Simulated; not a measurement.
# Os2Si2La, PBE: a self-consistent calculation at fixed positions

Program: an electronic-structure code (development build), plane waves with its own PAW datasets. The cell is a crystal's, with a point defect. It was generated, and needn't be a real material.

## Input

Lengths are in Å, energies in eV and positions fractional. Keys for the starting density, mixing and convergence are left out.

```yaml
crystal:
  lattice:
    - [0.014083, 4.086855, 0.035815]
    - [4.130744, 0.014083, -0.1165]
    - [2.211965, 2.007567, -5.169384]
  atoms:
    - { symbol: Os, position: [0.763525, 0.273845, 0.488151] }
    - { symbol: Si, position: [0.225865, 0.760851, 0.500293] }
    - { symbol: Os, position: [0.411505, 0.401836, 0.228064] }
    - { symbol: Si, position: [0.628371, 0.621889, 0.748155] }
    - { symbol: La, position: [0.999188, 0.005011, 0.999797] }
kpoints:
  mp_grid: { grid: [5, 5, 4], shift: [0.5, 0.0, 0.0] }
magnetization:
  spin_polarized: false
scf:
  occupations: { method: fermi_dirac, width: 0.0738 }
  lower_state_search: "off"
hamiltonian:
  pseudopotentials: { kind: paw }
  xc: pbe
basis:
  ecutwfc: 420
```

## Result

- Free energy: -30291.6715 eV per cell, -6058.3343 eV per atom (its zero depends on the PAW datasets)
- Energy extrapolated to zero smearing: -30291.6385 eV per cell
- Valence electrons: 51
- k-points at the start of the run: 51
- Spin: not polarised

Electrons near each atom are the smooth valence density's integral over a sphere (radii in Å: Os 1.40, Si 1.40, La 1.40). The spheres may overlap, only waves up to 11 Å⁻¹ are summed, and the values aren't ionic charges.

| Atom | Electrons |
|---|---|
| Os 1 | 15.19 |
| Si 2 | 3.71 |
| Os 3 | 15.28 |
| Si 4 | 3.92 |
| La 5 | 8.36 |

Long-wave Fourier components of the smooth valence density, as its integral over the cell times exp(-iG·r), in electrons:

| h k l | d, Å | Re | Im |
|---|---|---|---|
| 0 0 1 | 5.122 | -6.22 | -11.2 |
| 0 1 1 | 3.903 | -2.50 | 16.1 |
| 1 0 0 | 3.818 | -3.86 | 4.81 |
| 1 0 1 | 3.773 | -3.17 | -2.01 |
| 0 1 0 | 3.756 | -6.24 | -14.5 |
| 1 1 1 | 2.914 | 3.59 | -1.03 |
| 1 -1 0 | 2.893 | 3.73 | -1.26 |
| 0 1 2 | 2.705 | 9.02 | -1.64 |
| 1 0 -1 | 2.643 | 5.50 | -13.7 |
| 1 0 2 | 2.598 | 8.32 | 12.3 |
| 1 -1 -1 | 2.576 | 12.6 | 7.02 |
| 1 1 2 | 2.563 | 10.1 | -7.58 |
| 0 1 -1 | 2.562 | 8.49 | 0.41 |
| 0 0 2 | 2.561 | 3.01 | -0.96 |

This state isn't known to be the ground state.
